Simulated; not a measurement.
# Na3SO4F, r2SCAN: a self-consistent calculation at fixed positions

Program: an electronic-structure code (development build), plane waves with its own PAW datasets. The cell matches entry 9000296 of the Crystallography Open Database, at 1.012 times its volume per atom. It carries a charge of -2 e.

## Input

Lengths are in Å, energies in eV and positions fractional. Keys for the starting density, mixing and convergence are left out.

```yaml
crystal:
  lattice:
    - [4.865165, 0.0, 0.0]
    - [-0.152822, 4.862766, 0.0]
    - [-0.152822, -0.157701, 4.860206]
  atoms:
    - { symbol: Na, position: [0.5, 0.5, 0.0] }
    - { symbol: Na, position: [0.0, 0.5, 0.5] }
    - { symbol: Na, position: [0.5, 0.0, 0.5] }
    - { symbol: S, position: [0.496, 0.496, 0.496] }
    - { symbol: O, position: [0.315, 0.315, 0.315] }
    - { symbol: O, position: [0.671, 0.671, 0.325] }
    - { symbol: O, position: [0.325, 0.671, 0.671] }
    - { symbol: O, position: [0.671, 0.325, 0.671] }
    - { symbol: F, position: [0.0, 0.0, 0.0] }
kpoints:
  mp_grid: { grid: [4, 4, 4], shift: [0.0, 0.0, 0.0] }
magnetization:
  spin_polarized: false
scf:
  occupations: { method: gaussian, width: 0.0946 }
  lower_state_search: "off"
hamiltonian:
  pseudopotentials: { kind: paw }
  xc: r2scan
total_charge: -2
basis:
  ecutwfc: 500
```

## Result

- Free energy: -8436.1429 eV per cell, -937.3492 eV per atom (its zero depends on the PAW datasets)
- Energy extrapolated to zero smearing: -8436.1357 eV per cell
- Valence electrons: 66
- k-points at the start of the run: 13
- Spin: not polarised

Electrons near each atom are the smooth valence density's integral over a sphere (radii in Å: Na 1.40, S 1.32, O 0.95, F 0.96). The spheres may overlap, only waves up to 11 Å⁻¹ are summed, and the values aren't ionic charges.

| Atom | Electrons |
|---|---|
| Na 1 | 9.53 |
| Na 2 | 9.53 |
| Na 3 | 9.53 |
| S 4 | 10.66 |
| O 5 | 6.09 |
| O 6 | 6.12 |
| O 7 | 6.12 |
| O 8 | 6.12 |
| F 9 | 6.69 |

Long-wave Fourier components of the smooth valence density, as the integral over the cell of the density times exp(-iG·r), in electrons:

| h k l | d, Å | Re | Im |
|---|---|---|---|
| 0 0 1 | 4.860 | -14.8 | -0.39 |
| 0 1 0 | 4.860 | -14.8 | -0.39 |
| 1 0 0 | 4.860 | -14.8 | -0.39 |
| 0 1 -1 | 3.494 | 6.06 | 0.00 |
| 1 0 -1 | 3.494 | 6.06 | 0.00 |
| 1 -1 0 | 3.494 | 6.06 | 0.00 |
| 0 1 1 | 3.382 | 5.46 | -0.12 |
| 1 0 1 | 3.382 | 5.46 | -0.12 |
| 1 1 0 | 3.382 | 5.46 | -0.12 |
| 1 1 -1 | 2.837 | 21.4 | -12.2 |
| 1 -1 1 | 2.837 | 21.4 | -12.2 |
| 1 -1 -1 | 2.837 | 21.4 | 12.2 |
| 1 1 1 | 2.719 | 20.1 | 12.2 |
| 0 0 2 | 2.430 | 15.4 | -0.45 |

This state isn't known to be the ground state.
